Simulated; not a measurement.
# Mg2Ge2O6, PBE: a self-consistent calculation at fixed positions

Program: an electronic-structure code (development build), plane waves with its own PAW datasets. The cell is strained, with displaced atoms. It was generated, and needn't be a real material.

## Input

Lengths are in Å, energies in eV and positions fractional. Keys for the starting density, mixing and convergence are left out.

```yaml
crystal:
  lattice:
    - [2.549854, 4.367328, 0.027724]
    - [-2.59571, 4.393804, 0.012772]
    - [-2.566552, 1.495115, 4.698995]
  atoms:
    - { symbol: Mg, position: [0.352547, 0.291671, 0.07423] }
    - { symbol: Mg, position: [0.635186, 0.719333, 0.921583] }
    - { symbol: Ge, position: [0.15402, 0.690915, 0.458849] }
    - { symbol: Ge, position: [0.828976, 0.325343, 0.524221] }
    - { symbol: O, position: [0.561797, 0.222886, 0.724143] }
    - { symbol: O, position: [0.212759, 0.836815, 0.734552] }
    - { symbol: O, position: [0.95421, 0.484266, 0.729335] }
    - { symbol: O, position: [0.44968, 0.772402, 0.262374] }
    - { symbol: O, position: [0.790148, 0.172455, 0.262711] }
    - { symbol: O, position: [0.039475, 0.52009, 0.276141] }
kpoints:
  mp_grid: { grid: [4, 5, 4], shift: [0.5, 0.0, 0.0] }
magnetization:
  spin_polarized: false
scf:
  occupations: { method: fermi_dirac }
  lower_state_search: "off"
hamiltonian:
  pseudopotentials: { kind: paw }
  xc: pbe
basis:
  ecutwfc: 420
```

## Result

- Free energy: -15848.0488 eV per cell, -1584.8049 eV per atom (its zero depends on the PAW datasets)
- Energy extrapolated to zero smearing: -15848.0488 eV per cell
- Valence electrons: 84
- k-points at the start of the run: 40
- Spin: not polarised

Electrons near each atom are the smooth valence density's integral over a sphere (radii in Å: Mg 1.40, Ge 1.40, O 0.95). The spheres may overlap, only waves up to 11 Å⁻¹ are summed, and the values aren't ionic charges.

| Atom | Electrons |
|---|---|
| Mg 1 | 9.23 |
| Mg 2 | 9.38 |
| Ge 3 | 13.92 |
| Ge 4 | 14.13 |
| O 5 | 5.76 |
| O 6 | 5.72 |
| O 7 | 5.75 |
| O 8 | 5.77 |
| O 9 | 5.75 |
| O 10 | 5.78 |

Long-wave Fourier components of the smooth valence density, as the integral over the cell of the density times exp(-iG·r), in electrons:

| h k l | d, Å | Re | Im |
|---|---|---|---|
| 0 0 1 | 4.699 | -11.5 | -0.97 |
| 0 1 1 | 4.249 | 5.78 | 0.96 |
| 1 0 0 | 4.226 | 4.22 | 0.76 |
| 1 1 0 | 4.172 | 4.99 | -0.51 |
| 0 1 0 | 3.768 | -15.6 | 0.59 |
| 1 1 1 | 3.736 | -13.9 | -0.82 |
| 1 0 -1 | 3.726 | -14.4 | -0.22 |
| 1 0 1 | 2.768 | -22.1 | -2.00 |
| 0 1 2 | 2.764 | -24.3 | -1.32 |
| 1 1 -1 | 2.734 | -22.2 | 0.34 |
| 1 -1 -1 | 2.573 | 18.9 | 2.23 |
| 1 2 1 | 2.551 | 18.9 | 0.29 |
| 2 1 0 | 2.528 | 19.5 | 1.62 |
| 0 1 -1 | 2.383 | 5.69 | -0.55 |

This state isn't known to be the ground state.
